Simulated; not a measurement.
# O2N2H2, r2SCAN: a self-consistent calculation at fixed positions

Program: an electronic-structure code (development build), plane waves with its own PAW datasets. The system is an isolated atom, molecule or cluster in a periodic box.

## Input

Lengths are in Å, energies in eV and positions fractional. Keys for the starting density, mixing and convergence are left out.

```yaml
crystal:
  lattice:
    - [8.427155, 0.0, 0.0]
    - [0.0, 11.594467, 0.0]
    - [0.0, 0.0, 9.124381]
  atoms:
    - { symbol: O, position: [0.545185652, 0.415612507, 0.412423873] }
    - { symbol: "N", position: [0.454814348, 0.332068007, 0.475144216], spin: 1.0 }
    - { symbol: O, position: [0.457215938, 0.511574883, 0.413252785] }
    - { symbol: "N", position: [0.535174734, 0.591675693, 0.493363652], spin: 1.0 }
    - { symbol: H, position: [0.461680247, 0.345718779, 0.587576127] }
    - { symbol: H, position: [0.515935071, 0.667931993, 0.442549695] }
kpoints:
  mp_grid: { grid: [1, 1, 1], shift: [0.0, 0.0, 0.0] }
magnetization:
  spin_polarized: true
scf:
  occupations: { method: fermi_dirac, width: 0.0686 }
hamiltonian:
  pseudopotentials: { kind: paw }
  xc: r2scan
basis:
  ecutwfc: 500
```

## Result

- Free energy: -1928.5181 eV per cell, -321.4197 eV per atom (its zero depends on the PAW datasets)
- Energy extrapolated to zero smearing: -1928.5181 eV per cell
- Valence electrons: 24
- k-points at the start of the run: 1
- Spin: collinear
- Total spin moment of the cell: about 2.0 μB

Electrons near each atom are the smooth valence density's integral over a sphere (radii in Å: O 0.95, N 1.02, H 0.66). The spheres may overlap, only waves up to 11 Å⁻¹ are summed, and the values aren't ionic charges. The spin moments are the program's own, from other spheres that don't overlap.

| Atom | Electrons | Spin moment, μB |
|---|---|---|
| O 1 | 6.06 | 0.06 |
| N 2 | 5.15 | 0.25 |
| O 3 | 6.05 | 0.19 |
| N 4 | 5.24 | 0.21 |
| H 5 | 0.94 | 0.00 |
| H 6 | 0.98 | 0.00 |

Long-wave Fourier components of the smooth valence density, as its integral over the cell times exp(-iG·r), in electrons:

| h k l | d, Å | Re | Im |
|---|---|---|---|
| 0 1 0 | 11.595 | -18.4 | -4.14 |
| 0 0 1 | 9.124 | -21.0 | -6.84 |
| 1 0 0 | 8.427 | -21.9 | -0.28 |
| 0 1 1 | 7.170 | 14.6 | 9.35 |
| 0 1 -1 | 7.170 | 17.3 | -2.36 |
| 1 1 0 | 6.817 | 15.8 | 3.62 |
| 1 -1 0 | 6.817 | 17.9 | -3.80 |
| 1 0 1 | 6.191 | 19.1 | 6.51 |
| 1 0 -1 | 6.191 | 19.2 | -6.02 |
| 0 2 0 | 5.797 | 6.93 | 3.62 |
| 1 1 1 | 5.461 | -12.2 | -8.70 |
| 1 1 -1 | 5.461 | -14.8 | 2.68 |
| 1 -1 1 | 5.461 | -16.8 | -1.81 |
| 1 -1 -1 | 5.461 | -14.5 | 8.30 |

This state isn't known to be the ground state.
